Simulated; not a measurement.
# Sr2F2Zn2P2, r2SCAN: a self-consistent calculation at fixed positions

Program: an electronic-structure code (development build), plane waves with its own PAW datasets. The cell is a known structure type with other elements put in, at an estimated volume, with no exact symmetry. It was generated, and needn't be a real material.

## Input

Lengths are in Å, energies in eV and positions fractional. Keys for the starting density, mixing and convergence are left out.

```yaml
crystal:
  lattice:
    - [4.16516845, 0.05860945, -0.03284873]
    - [0.05860945, 4.07656787, 0.02445549]
    - [-0.07342396, 0.05466349, 8.91231697]
  atoms:
    - { symbol: Sr, position: [0.242471, 0.242661, 0.351989] }
    - { symbol: Sr, position: [0.75128, 0.748559, 0.658711] }
    - { symbol: F, position: [0.250197, 0.758844, 0.500735] }
    - { symbol: F, position: [0.749198, 0.243075, 0.498031] }
    - { symbol: Zn, position: [0.250784, 0.754247, 0.997519] }
    - { symbol: Zn, position: [0.741517, 0.257818, 0.999252] }
    - { symbol: P, position: [0.748572, 0.744913, 0.162565] }
    - { symbol: P, position: [0.24222, 0.264618, 0.834355] }
kpoints:
  mp_grid: { grid: [4, 5, 2], shift: [0.5, 0.0, 0.0] }
magnetization:
  spin_polarized: false
scf:
  occupations: { method: methfessel_paxton, width: 0.0526 }
  lower_state_search: "off"
hamiltonian:
  pseudopotentials: { kind: paw }
  xc: r2scan
basis:
  ecutwfc: 500
```

## Result

- Free energy: -16910.4509 eV per cell, -2113.8064 eV per atom (its zero depends on the PAW datasets)
- Energy extrapolated to zero smearing: -16910.4509 eV per cell
- Valence electrons: 68
- k-points at the start of the run: 20
- Spin: not polarised

Electrons near each atom are the smooth valence density's integral over a sphere (radii in Å: Sr 1.40, F 0.96, Zn 1.40, P 1.39). The spheres may overlap, only waves up to 11 Å⁻¹ are summed, and the values aren't ionic charges.

| Atom | Electrons |
|---|---|
| Sr 1 | 8.03 |
| Sr 2 | 8.01 |
| F 3 | 6.76 |
| F 4 | 6.76 |
| Zn 5 | 11.28 |
| Zn 6 | 11.28 |
| P 7 | 4.56 |
| P 8 | 4.58 |

Long-wave Fourier components of the smooth valence density, as its integral over the cell times exp(-iG·r), in electrons:

| h k l | d, Å | Re | Im |
|---|---|---|---|
| 0 0 1 | 8.911 | 3.63 | 0.56 |
| 0 0 2 | 4.455 | 24.9 | 0.76 |
| 1 0 0 | 4.163 | -0.12 | -0.01 |
| 0 1 0 | 4.075 | 0.25 | 0.01 |
| 1 0 -1 | 3.796 | 3.96 | 0.41 |
| 1 0 1 | 3.749 | -5.23 | 0.31 |
| 0 1 1 | 3.724 | -6.11 | -0.02 |
| 0 1 -1 | 3.689 | 3.86 | 0.78 |
| 1 0 -2 | 3.067 | -12.9 | -0.81 |
| 0 1 2 | 3.026 | 12.5 | -0.37 |
| 1 0 2 | 3.018 | 11.3 | -0.26 |
| 0 1 -2 | 2.989 | -11.4 | -0.67 |
| 0 0 3 | 2.970 | 11.1 | -0.63 |
| 1 1 0 | 2.955 | 15.1 | -0.70 |

This state isn't known to be the ground state.
